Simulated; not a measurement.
# KCd4P3, a composed functional: a self-consistent calculation at fixed positions

Program: an electronic-structure code (development build), plane waves with its own PAW datasets. The cell is strained, with displaced atoms. It was generated, and needn't be a real material.

## Input

Lengths are in Å, energies in eV and positions fractional. Keys for the starting density, mixing and convergence are left out.

```yaml
crystal:
  lattice:
    - [4.281194, 0.001383, -0.001439]
    - [-2.1394, 3.713149, -0.006652]
    - [-2.144096, 1.214196, 11.640881]
  atoms:
    - { symbol: K, position: [0.443353, 0.512742, 0.520115] }
    - { symbol: Cd, position: [0.079162, 0.864768, 0.26539] }
    - { symbol: Cd, position: [0.869041, 0.106392, 0.730513] }
    - { symbol: Cd, position: [0.301836, 0.670903, 0.907041] }
    - { symbol: Cd, position: [0.621992, 0.296995, 0.078475] }
    - { symbol: P, position: [0.23841, 0.738382, 0.662573] }
    - { symbol: P, position: [0.75356, 0.206923, 0.327702] }
    - { symbol: P, position: [0.015522, 0.029959, 0.003473] }
kpoints:
  mp_grid: { grid: [5, 5, 2], shift: [0.5, 0.0, 0.0] }
magnetization:
  spin_polarized: false
scf:
  occupations: { method: fermi_dirac }
  lower_state_search: "off"
hamiltonian:
  pseudopotentials: { kind: paw }
  xc: { exchange: r2scan, correlation: pbe }
basis:
  ecutwfc: 500
```

## Result

- Free energy: -36892.1977 eV per cell, -4611.5247 eV per atom (its zero depends on the PAW datasets)
- Energy extrapolated to zero smearing: -36892.1887 eV per cell
- Valence electrons: 104
- k-points at the start of the run: 26
- Spin: not polarised

Electrons near each atom are the smooth valence density's integral over a sphere (radii in Å: K 1.40, Cd 1.40, P 1.39). The spheres may overlap, only waves up to 11 Å⁻¹ are summed, and the values aren't ionic charges.

| Atom | Electrons |
|---|---|
| K 1 | 7.96 |
| Cd 2 | 18.79 |
| Cd 3 | 18.84 |
| Cd 4 | 18.71 |
| Cd 5 | 18.80 |
| P 6 | 4.63 |
| P 7 | 4.48 |
| P 8 | 4.69 |

Long-wave Fourier components of the smooth valence density, as its integral over the cell times exp(-iG·r), in electrons:

| h k l | d, Å | Re | Im |
|---|---|---|---|
| 0 0 1 | 11.643 | 20.4 | 2.25 |
| 0 0 2 | 5.821 | -10.9 | -1.61 |
| 0 0 3 | 3.881 | 11.5 | 2.83 |
| 0 1 0 | 3.695 | 7.43 | 0.89 |
| 1 0 0 | 3.688 | 5.16 | -2.36 |
| 1 -1 -1 | 3.687 | 26.5 | -1.66 |
| 1 0 -1 | 3.631 | -7.59 | -0.27 |
| 0 1 1 | 3.630 | -2.20 | -4.36 |
| 1 -1 0 | 3.628 | -9.60 | 1.41 |
| 0 1 -1 | 3.422 | -6.23 | -1.11 |
| 1 0 1 | 3.412 | -8.86 | -2.53 |
| 1 -1 -2 | 3.411 | 12.1 | 3.38 |
| 1 0 -2 | 3.280 | -52.1 | -11.1 |
| 1 -1 1 | 3.277 | -54.1 | -8.94 |

This state isn't known to be the ground state.
